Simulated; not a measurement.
# S4I4As4, r2SCAN: a self-consistent calculation at fixed positions

Program: an electronic-structure code (development build), plane waves with its own PAW datasets. The cell is a known structure type with other elements put in, then strained and with its atoms displaced. It was generated, and needn't be a real material.

## Input

Lengths are in Å, energies in eV and positions fractional. Keys for the starting density, mixing and convergence are left out.

```yaml
crystal:
  lattice:
    - [9.180908, 0.004481, 0.04817]
    - [0.002123, 4.218128, 0.001947]
    - [-0.63211, 0.004199, 9.767668]
  atoms:
    - { symbol: S, position: [0.078356, 0.041382, 0.181988] }
    - { symbol: S, position: [0.402856, 0.569168, 0.323171] }
    - { symbol: S, position: [0.901408, 0.958127, 0.829265] }
    - { symbol: S, position: [0.588498, 0.48391, 0.676751] }
    - { symbol: I, position: [0.277341, 0.461646, 0.940193] }
    - { symbol: I, position: [0.236571, 0.016885, 0.568928] }
    - { symbol: I, position: [0.713391, 0.464174, 0.051256] }
    - { symbol: I, position: [0.788762, 0.019492, 0.402713] }
    - { symbol: As, position: [0.34462, 0.163232, 0.147386] }
    - { symbol: As, position: [0.137328, 0.670089, 0.355347] }
    - { symbol: As, position: [0.633313, 0.860176, 0.877273] }
    - { symbol: As, position: [0.873144, 0.333651, 0.668063] }
kpoints:
  mp_grid: { grid: [2, 4, 2], shift: [0.5, 0.5, 0.0] }
magnetization:
  spin_polarized: false
scf:
  occupations: { method: gaussian, width: 0.1796 }
  lower_state_search: "off"
hamiltonian:
  pseudopotentials: { kind: paw }
  xc: r2scan
basis:
  ecutwfc: 500
```

## Result

- Free energy: -53193.4103 eV per cell, -4432.7842 eV per atom (its zero depends on the PAW datasets)
- Energy extrapolated to zero smearing: -53193.4103 eV per cell
- Valence electrons: 152
- k-points at the start of the run: 8
- Spin: not polarised

Electrons near each atom are the smooth valence density's integral over a sphere (radii in Å: S 1.32, I 1.40, As 1.40). The spheres may overlap, only waves up to 11 Å⁻¹ are summed, and the values aren't ionic charges.

| Atom | Electrons |
|---|---|
| S 1 | 5.16 |
| S 2 | 5.12 |
| S 3 | 5.22 |
| S 4 | 5.03 |
| I 5 | 15.14 |
| I 6 | 15.04 |
| I 7 | 15.13 |
| I 8 | 15.00 |
| As 9 | 13.85 |
| As 10 | 13.75 |
| As 11 | 13.76 |
| As 12 | 13.68 |

Long-wave Fourier components of the smooth valence density, as its integral over the cell times exp(-iG·r), in electrons:

| h k l | d, Å | Re | Im |
|---|---|---|---|
| 0 0 1 | 9.771 | 5.32 | -2.17 |
| 1 0 0 | 9.165 | 0.63 | -2.09 |
| 1 0 -1 | 6.892 | -5.76 | 5.22 |
| 1 0 1 | 6.495 | -40.4 | 3.17 |
| 0 0 2 | 4.885 | 11.4 | 5.85 |
| 2 0 0 | 4.582 | -50.0 | 2.49 |
| 1 0 -2 | 4.421 | 0.85 | -3.82 |
| 2 0 -1 | 4.247 | -2.22 | -8.19 |
| 0 1 0 | 4.218 | 2.70 | -8.38 |
| 1 0 2 | 4.209 | -14.2 | -1.04 |
| 2 0 1 | 4.057 | -4.59 | -0.65 |
| 0 1 1 | 3.874 | -19.4 | -7.29 |
| 0 1 -1 | 3.871 | -24.4 | -1.09 |
| 1 1 0 | 3.833 | 4.47 | -0.49 |

This state isn't known to be the ground state.
